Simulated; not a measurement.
# SrSiSb3, a composed functional: a self-consistent calculation at fixed positions

Program: an electronic-structure code (development build), plane waves with its own PAW datasets. The cell is a known structure type with other elements put in, then strained and with its atoms displaced. It was generated, and needn't be a real material.

## Input

Lengths are in Å, energies in eV and positions fractional. Keys for the starting density, mixing and convergence are left out.

```yaml
crystal:
  lattice:
    - [4.655258, 0.016066, -0.038731]
    - [0.016066, 4.70501, 0.110888]
    - [-0.038731, 0.110888, 4.553338]
  atoms:
    - { symbol: Sr, position: [0.014034, 0.001265, 0.00251] }
    - { symbol: Si, position: [0.514578, 0.507187, 0.501932] }
    - { symbol: Sb, position: [0.008131, 0.514033, 0.499988] }
    - { symbol: Sb, position: [0.516828, 0.004531, 0.489534] }
    - { symbol: Sb, position: [0.507963, 0.51267, 0.011715] }
kpoints:
  mp_grid: { grid: [2, 2, 2], shift: [0, 0, 0] }
magnetization:
  spin_polarized: false
scf:
  occupations: { method: fermi_dirac }
hamiltonian:
  pseudopotentials: { kind: paw }
  xc:
    exchange: pbe
    correlation: pbe
    exx: { coeff: 0.123, omega: 0.337 }
basis:
  ecutwfc: 420
```

## Result

The hybrid ran on the mesh above. Its free energy and density were then corrected to a 4×4×4 mesh, by adding the change that a PBE run showed between the two meshes.

- Free energy: -23635.4827 eV per cell, -4727.0965 eV per atom (its zero depends on the PAW datasets)
- Valence electrons: 59
- k-points at the start of the run: 8
- Spin: not polarised

Electrons near each atom are the smooth valence density's integral over a sphere (radii in Å: Sr 1.40, Si 1.40, Sb 1.40). The spheres may overlap, only waves up to 11 Å⁻¹ are summed, and the values aren't ionic charges.

| Atom | Electrons |
|---|---|
| Sr 1 | 8.22 |
| Si 2 | 4.80 |
| Sb 3 | 13.59 |
| Sb 4 | 13.56 |
| Sb 5 | 13.63 |

Long-wave Fourier components of the smooth valence density, as its integral over the cell times exp(-iG·r), in electrons:

| h k l | d, Å | Re | Im |
|---|---|---|---|
| 0 1 0 | 4.701 | -7.18 | 1.70 |
| 1 0 0 | 4.655 | -7.16 | 0.84 |
| 0 0 1 | 4.549 | -7.21 | -1.71 |
| 0 1 1 | 3.350 | -2.93 | 0.06 |
| 1 1 0 | 3.320 | -2.97 | 0.69 |
| 1 -1 0 | 3.295 | -3.04 | 0.18 |
| 1 0 -1 | 3.281 | -3.21 | -1.85 |
| 1 0 1 | 3.226 | -3.07 | 0.60 |
| 0 1 -1 | 3.193 | -3.13 | 0.12 |
| 1 -1 -1 | 2.729 | 27.6 | -0.24 |
| 1 1 1 | 2.710 | 27.3 | -3.65 |
| 1 1 -1 | 2.654 | 26.8 | -3.33 |
| 1 -1 1 | 2.612 | 26.6 | -0.47 |
| 0 2 0 | 2.350 | 24.6 | -2.86 |

This state isn't known to be the ground state.
